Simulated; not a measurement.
# Zr6Al2C, a composed functional: a self-consistent calculation at fixed positions

Program: an electronic-structure code (development build), plane waves with its own PAW datasets. The cell is a known structure type with other elements put in, at an estimated volume. It was generated, and needn't be a real material.

## Input

Lengths are in Å, energies in eV and positions fractional. Keys for the starting density, mixing and convergence are left out.

```yaml
crystal:
  lattice:
    - [7.831452, 0.0, 0.0]
    - [-3.915726, 6.782239, 0.0]
    - [0.0, 0.0, 3.322437]
  atoms:
    - { symbol: Zr, position: [0.2531, 0.0, 0.5] }
    - { symbol: Zr, position: [0.7469, 0.7469, 0.5] }
    - { symbol: Zr, position: [0.0, 0.2531, 0.5] }
    - { symbol: Al, position: [0.3333, 0.6667, 0.5] }
    - { symbol: Al, position: [0.6667, 0.3333, 0.5] }
    - { symbol: C, position: [0.0, 0.0, 0.0] }
    - { symbol: Zr, position: [0.6035, 0.0, 0.0] }
    - { symbol: Zr, position: [0.3965, 0.3965, 0.0] }
    - { symbol: Zr, position: [0.0, 0.6035, 0.0] }
kpoints:
  mp_grid: { grid: [3, 3, 5], shift: [0.0, 0.0, 0.5] }
magnetization:
  spin_polarized: false
scf:
  occupations: { method: cold, width: 0.2718 }
  lower_state_search: "off"
hamiltonian:
  pseudopotentials: { kind: paw }
  xc: { exchange: rpbe, correlation: none }
basis:
  ecutwfc: 420
```

## Result

- Free energy: -26110.9598 eV per cell, -2901.2178 eV per atom (its zero depends on the PAW datasets)
- Energy extrapolated to zero smearing: -26110.9896 eV per cell
- Valence electrons: 82
- k-points at the start of the run: 12
- Spin: not polarised

Electrons near each atom are the smooth valence density's integral over a sphere (radii in Å: Zr 1.40, Al 1.40, C 1.06). The spheres may overlap, only waves up to 11 Å⁻¹ are summed, and the values aren't ionic charges.

| Atom | Electrons |
|---|---|
| Zr 1 | 10.00 |
| Zr 2 | 10.00 |
| Zr 3 | 10.00 |
| Al 4 | 2.28 |
| Al 5 | 2.28 |
| C 6 | 3.52 |
| Zr 7 | 10.05 |
| Zr 8 | 10.05 |
| Zr 9 | 10.05 |

Long-wave Fourier components of the smooth valence density, as its integral over the cell times exp(-iG·r), in electrons:

| h k l | d, Å | Re | Im |
|---|---|---|---|
| 0 1 0 | 6.782 | 5.13 | 0.00 |
| 1 0 0 | 6.782 | 5.13 | 0.00 |
| 1 -1 0 | 6.782 | 5.13 | 0.00 |
| 1 1 0 | 3.916 | -12.8 | 1.06 |
| 1 -2 0 | 3.916 | -12.8 | 1.06 |
| 2 -1 0 | 3.916 | -12.8 | -1.06 |
| 0 2 0 | 3.391 | 5.58 | 0.00 |
| 2 0 0 | 3.391 | 5.58 | 0.00 |
| 2 -2 0 | 3.391 | 5.59 | 0.00 |
| 0 0 1 | 3.322 | 0.82 | 0.00 |
| 0 1 1 | 2.984 | -6.18 | 0.00 |
| 0 1 -1 | 2.984 | -6.18 | 0.00 |
| 1 0 1 | 2.984 | -6.18 | 0.00 |
| 1 0 -1 | 2.984 | -6.18 | 0.00 |

This state isn't known to be the ground state.
